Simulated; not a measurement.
# Eu8As6, r2SCAN +U: a self-consistent calculation at fixed positions

Program: an electronic-structure code (development build), plane waves with its own PAW datasets. The cell is strained, with displaced atoms. It was generated, and needn't be a real material.

## Input

Lengths are in Å, energies in eV and positions fractional. Keys for the starting density, mixing and convergence are left out.

```yaml
crystal:
  lattice:
    - [-4.502162, 4.507989, 4.351976]
    - [4.658673, -4.505317, 4.505815]
    - [4.477479, 4.480635, -4.349304]
  atoms:
    - { symbol: Eu, position: [0.10814, 0.137003, 0.118874] }
    - { symbol: Eu, position: [0.878242, 0.528927, 0.037451] }
    - { symbol: Eu, position: [0.482024, 0.991166, 0.35685] }
    - { symbol: Eu, position: [0.971785, 0.868382, 0.508185] }
    - { symbol: Eu, position: [0.362331, 0.481739, 0.972543] }
    - { symbol: Eu, position: [0.643058, 0.650377, 0.67515] }
    - { symbol: Eu, position: [0.965265, 0.361148, 0.504616] }
    - { symbol: Eu, position: [0.480353, 0.951719, 0.835773] }
    - { symbol: As, position: [0.235917, 0.634468, 0.376478] }
    - { symbol: As, position: [0.339902, 0.220065, 0.597469] }
    - { symbol: As, position: [0.743887, 0.860014, 0.123753] }
    - { symbol: As, position: [0.140788, 0.766455, 0.916249] }
    - { symbol: As, position: [0.600364, 0.355194, 0.243257] }
    - { symbol: As, position: [0.886966, 0.116968, 0.740568] }
kpoints:
  mp_grid: { grid: [3, 3, 3], shift: [0.5, 0.0, 0.5] }
magnetization:
  spin_polarized: false
scf:
  occupations: { method: fermi_dirac }
hamiltonian:
  pseudopotentials: { kind: paw }
  xc: r2scan
  hubbard:
    projectors: all-electron-ortho-atomic
    sites: [{ species: Eu, l: f, u_eff: 5.8 }]
basis:
  ecutwfc: 500
```

## Result

- Free energy: -99381.0286 eV per cell, -7098.6449 eV per atom (its zero depends on the PAW datasets)
- Energy extrapolated to zero smearing: -99380.8155 eV per cell
- Valence electrons: 226
- k-points at the start of the run: 14
- Spin: not polarised

Electrons near each atom are the smooth valence density's integral over a sphere (radii in Å: Eu 1.40, As 1.40). The spheres may overlap, only waves up to 11 Å⁻¹ are summed, and the values aren't ionic charges.

| Atom | Electrons |
|---|---|
| Eu 1 | 14.64 |
| Eu 2 | 14.66 |
| Eu 3 | 14.64 |
| Eu 4 | 14.72 |
| Eu 5 | 14.63 |
| Eu 6 | 14.65 |
| Eu 7 | 14.61 |
| Eu 8 | 14.63 |
| As 9 | 14.22 |
| As 10 | 14.18 |
| As 11 | 14.28 |
| As 12 | 14.23 |
| As 13 | 14.15 |
| As 14 | 14.30 |

Eigenvalues of the Hubbard occupation matrices (for one spin):

- Eu 1 4f: 0.01 0.01 0.01 0.02 1.00 1.00 1.00
- Eu 2 4f: 0.01 0.01 0.01 0.02 1.00 1.00 1.00
- Eu 3 4f: 0.01 0.01 0.01 0.02 1.00 1.00 1.00
- Eu 4 4f: 0.01 0.01 0.01 0.02 1.00 1.00 1.00
- Eu 5 4f: 0.01 0.01 0.01 0.02 1.00 1.00 1.00
- Eu 6 4f: 0.01 0.01 0.01 0.02 1.00 1.00 1.00
- Eu 7 4f: 0.01 0.01 0.01 0.02 1.00 1.00 1.00
- Eu 8 4f: 0.01 0.01 0.01 0.01 1.00 1.00 1.00

Long-wave Fourier components of the smooth valence density, as its integral over the cell times exp(-iG·r), in electrons:

| h k l | d, Å | Re | Im |
|---|---|---|---|
| 0 1 0 | 6.470 | 6.45 | 7.46 |
| 1 -1 0 | 6.423 | 3.90 | 1.31 |
| 0 0 1 | 6.388 | 2.28 | 0.04 |
| 1 0 0 | 6.310 | 4.26 | -1.61 |
| 0 1 -1 | 6.305 | -2.22 | 4.20 |
| 1 0 -1 | 6.249 | -1.51 | -0.27 |
| 1 -1 -1 | 4.566 | 15.2 | -7.96 |
| 1 -1 1 | 4.494 | -4.24 | 8.30 |
| 1 1 -1 | 4.427 | -6.26 | -0.19 |
| 1 -2 0 | 3.749 | 1.04 | 18.1 |
| 0 1 1 | 3.736 | -10.3 | 19.5 |
| 1 -2 1 | 3.697 | -5.86 | -4.74 |
| 0 2 -1 | 3.687 | 1.22 | 7.25 |
| 1 0 1 | 3.685 | -0.96 | 4.51 |

This state isn't known to be the ground state.
